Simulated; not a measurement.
# Hf10Sn6, PBE: a self-consistent calculation at fixed positions

Program: an electronic-structure code (development build), plane waves with its own PAW datasets. The cell is strained, with displaced atoms. It was generated, and needn't be a real material.

## Input

Lengths are in Å, energies in eV and positions fractional. Keys for the starting density, mixing and convergence are left out.

```yaml
crystal:
  lattice:
    - [8.390587, -0.242116, -0.137523]
    - [-4.404972, 7.527055, 0.015223]
    - [-0.095435, -0.042901, 5.754407]
  atoms:
    - { symbol: Hf, position: [0.309418, 0.636934, 0.996695] }
    - { symbol: Hf, position: [0.666286, 0.340176, 0.467401] }
    - { symbol: Hf, position: [0.657788, 0.32577, 0.01038] }
    - { symbol: Hf, position: [0.31676, 0.656364, 0.519523] }
    - { symbol: Sn, position: [0.610317, 0.017663, 0.249355] }
    - { symbol: Sn, position: [0.599654, 0.61164, 0.764197] }
    - { symbol: Sn, position: [0.975158, 0.59481, 0.234172] }
    - { symbol: Sn, position: [0.400009, 0.004774, 0.730479] }
    - { symbol: Sn, position: [0.412161, 0.415596, 0.246661] }
    - { symbol: Sn, position: [0.028141, 0.401218, 0.756272] }
    - { symbol: Hf, position: [0.216219, 0.011913, 0.218539] }
    - { symbol: Hf, position: [0.235122, 0.246383, 0.757193] }
    - { symbol: Hf, position: [0.001851, 0.215381, 0.237994] }
    - { symbol: Hf, position: [0.777413, 0.013151, 0.736654] }
    - { symbol: Hf, position: [0.759881, 0.768694, 0.254434] }
    - { symbol: Hf, position: [0.999595, 0.768157, 0.702685] }
kpoints:
  mp_grid: { grid: [3, 3, 3], shift: [0.0, 0.0, 0.0] }
magnetization:
  spin_polarized: false
scf:
  occupations: { method: methfessel_paxton, width: 0.0113 }
  lower_state_search: "off"
hamiltonian:
  pseudopotentials: { kind: paw }
  xc: pbe
basis:
  ecutwfc: 420
```

## Result

- Free energy: -193361.4607 eV per cell, -12085.0913 eV per atom (its zero depends on the PAW datasets)
- Energy extrapolated to zero smearing: -193361.4608 eV per cell
- Valence electrons: 344
- k-points at the start of the run: 14
- Spin: not polarised

Electrons near each atom are the smooth valence density's integral over a sphere (radii in Å: Hf 1.40, Sn 1.40). The spheres may overlap, only waves up to 11 Å⁻¹ are summed, and the values aren't ionic charges.

| Atom | Electrons |
|---|---|
| Hf 1 | 24.21 |
| Hf 2 | 24.17 |
| Hf 3 | 24.18 |
| Hf 4 | 24.12 |
| Sn 5 | 12.50 |
| Sn 6 | 12.52 |
| Sn 7 | 12.58 |
| Sn 8 | 12.47 |
| Sn 9 | 12.61 |
| Sn 10 | 12.72 |
| Hf 11 | 23.79 |
| Hf 12 | 23.89 |
| Hf 13 | 23.88 |
| Hf 14 | 23.80 |
| Hf 15 | 23.86 |
| Hf 16 | 23.82 |

Long-wave Fourier components of the smooth valence density, as its integral over the cell times exp(-iG·r), in electrons:

| h k l | d, Å | Re | Im |
|---|---|---|---|
| 1 -1 0 | 7.476 | 4.83 | 3.63 |
| 0 1 0 | 7.396 | -9.86 | -7.26 |
| 1 0 0 | 7.116 | 1.20 | -2.25 |
| 0 0 1 | 5.752 | 0.15 | -3.58 |
| 1 -1 -1 | 4.607 | 14.1 | 8.22 |
| 0 1 -1 | 4.576 | 4.62 | -9.89 |
| 1 0 -1 | 4.555 | -16.3 | -7.81 |
| 1 -1 1 | 4.511 | -8.82 | -1.18 |
| 0 1 1 | 4.505 | -8.89 | -13.0 |
| 1 0 1 | 4.396 | 10.5 | -6.02 |
| 1 -2 0 | 4.360 | 24.2 | -2.55 |
| 2 -1 0 | 4.188 | 31.8 | 3.18 |
| 1 1 0 | 4.146 | 28.1 | 13.5 |
| 2 -2 0 | 3.738 | -49.0 | 3.22 |

This state isn't known to be the ground state.
